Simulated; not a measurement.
# S8Y4K2Cu2, PBE +U: a self-consistent calculation at fixed positions

Program: an electronic-structure code (development build), plane waves with its own PAW datasets. The cell is a slab in vacuum. It was generated, and needn't be a real material.

## Input

Lengths are in Å, energies in eV and positions fractional. Keys for the starting density, mixing and convergence are left out.

```yaml
crystal:
  lattice:
    - [7.024096, 0.0, 0.0]
    - [0.132043, 13.758827, 0.0]
    - [0.0, 0.0, 20.52482637]
  atoms:
    - { symbol: S, position: [0.532441, 0.391345, 0.49389087] }
    - { symbol: S, position: [0.702865, 0.889021, 0.57634162] }
    - { symbol: S, position: [0.673951, 0.605908, 0.58586739] }
    - { symbol: S, position: [0.554033, 0.11252, 0.49786356] }
    - { symbol: "Y", position: [0.387156, 0.925729, 0.51763457] }
    - { symbol: "Y", position: [0.883864, 0.43788, 0.5613887] }
    - { symbol: "Y", position: [0.875065, 0.065696, 0.55886739] }
    - { symbol: "Y", position: [0.349678, 0.568287, 0.51441486] }
    - { symbol: S, position: [0.041258, 0.007506, 0.44225092] }
    - { symbol: S, position: [0.061056, 0.507004, 0.44310562] }
    - { symbol: K, position: [0.847152, 0.746217, 0.47013291] }
    - { symbol: K, position: [0.25186, 0.249821, 0.41762585] }
    - { symbol: S, position: [0.247921, 0.757187, 0.53096369] }
    - { symbol: S, position: [0.990216, 0.24243, 0.55753634] }
    - { symbol: Cu, position: [0.347234, 0.749822, 0.41413261], spin: 1.0 }
    - { symbol: Cu, position: [0.735871, 0.246334, 0.48195111], spin: -1.0 }
kpoints:
  mp_grid: { grid: [3, 2, 1], shift: [0.0, 0.5, 0.0] }
magnetization:
  spin_polarized: true
scf:
  occupations: { method: methfessel_paxton, width: 0.1553 }
  lower_state_search: "off"
hamiltonian:
  pseudopotentials: { kind: paw }
  xc: pbe
  hubbard:
    projectors: all-electron-ortho-atomic
    sites: [{ species: Cu, l: d, u_eff: 3.98 }]
efield:
  axis: 3
  dipole_correction: true
  amplitude: 0.294
basis:
  ecutwfc: 420
```

## Result

- Free energy: -38949.8353 eV per cell, -2434.3647 eV per atom (its zero depends on the PAW datasets)
- Energy extrapolated to zero smearing: -38949.8318 eV per cell
- Valence electrons: 148
- k-points at the start of the run: 3
- Spin: collinear
- Total spin moment of the cell: about -0.1 μB

Electrons near each atom are the smooth valence density's integral over a sphere (radii in Å: S 1.32, Y 1.40, K 1.40, Cu 1.40). The spheres may overlap, only waves up to 11 Å⁻¹ are summed, and the values aren't ionic charges. The spin moments are the program's own, from other spheres that don't overlap.

| Atom | Electrons | Spin moment, μB |
|---|---|---|
| S 1 | 5.23 | -0.07 |
| S 2 | 5.28 | -0.10 |
| S 3 | 5.19 | -0.14 |
| S 4 | 5.32 | -0.06 |
| Y 5 | 8.79 | 0.01 |
| Y 6 | 8.69 | 0.00 |
| Y 7 | 8.85 | 0.00 |
| Y 8 | 8.76 | 0.01 |
| S 9 | 5.13 | -0.14 |
| S 10 | 5.22 | -0.01 |
| K 11 | 7.83 | 0.00 |
| K 12 | 7.79 | 0.00 |
| S 13 | 5.33 | 0.10 |
| S 14 | 5.35 | -0.03 |
| Cu 15 | 18.10 | 0.11 |
| Cu 16 | 18.48 | -0.05 |

Long-wave Fourier components of the smooth valence density, as its integral over the cell times exp(-iG·r), in electrons:

| h k l | d, Å | Re | Im |
|---|---|---|---|
| 0 0 1 | 20.525 | -137 | -3.42 |
| 0 1 0 | 13.759 | 0.31 | 0.88 |
| 0 1 1 | 11.429 | 3.48 | 0.91 |
| 0 1 -1 | 11.429 | -4.44 | 1.08 |
| 0 0 2 | 10.262 | 109 | 5.79 |
| 0 1 2 | 8.226 | -5.74 | -5.92 |
| 0 1 -2 | 8.226 | 7.44 | -5.70 |
| 1 0 0 | 7.024 | -5.47 | 5.69 |
| 0 2 0 | 6.879 | -23.2 | -2.17 |
| 0 0 3 | 6.842 | -70.9 | -6.29 |
| 1 0 1 | 6.645 | -11.0 | -2.15 |
| 1 0 -1 | 6.645 | 21.7 | -11.2 |
| 0 2 1 | 6.523 | 20.7 | 17.8 |
| 0 2 -1 | 6.523 | 21.2 | -13.9 |

This state isn't known to be the ground state.
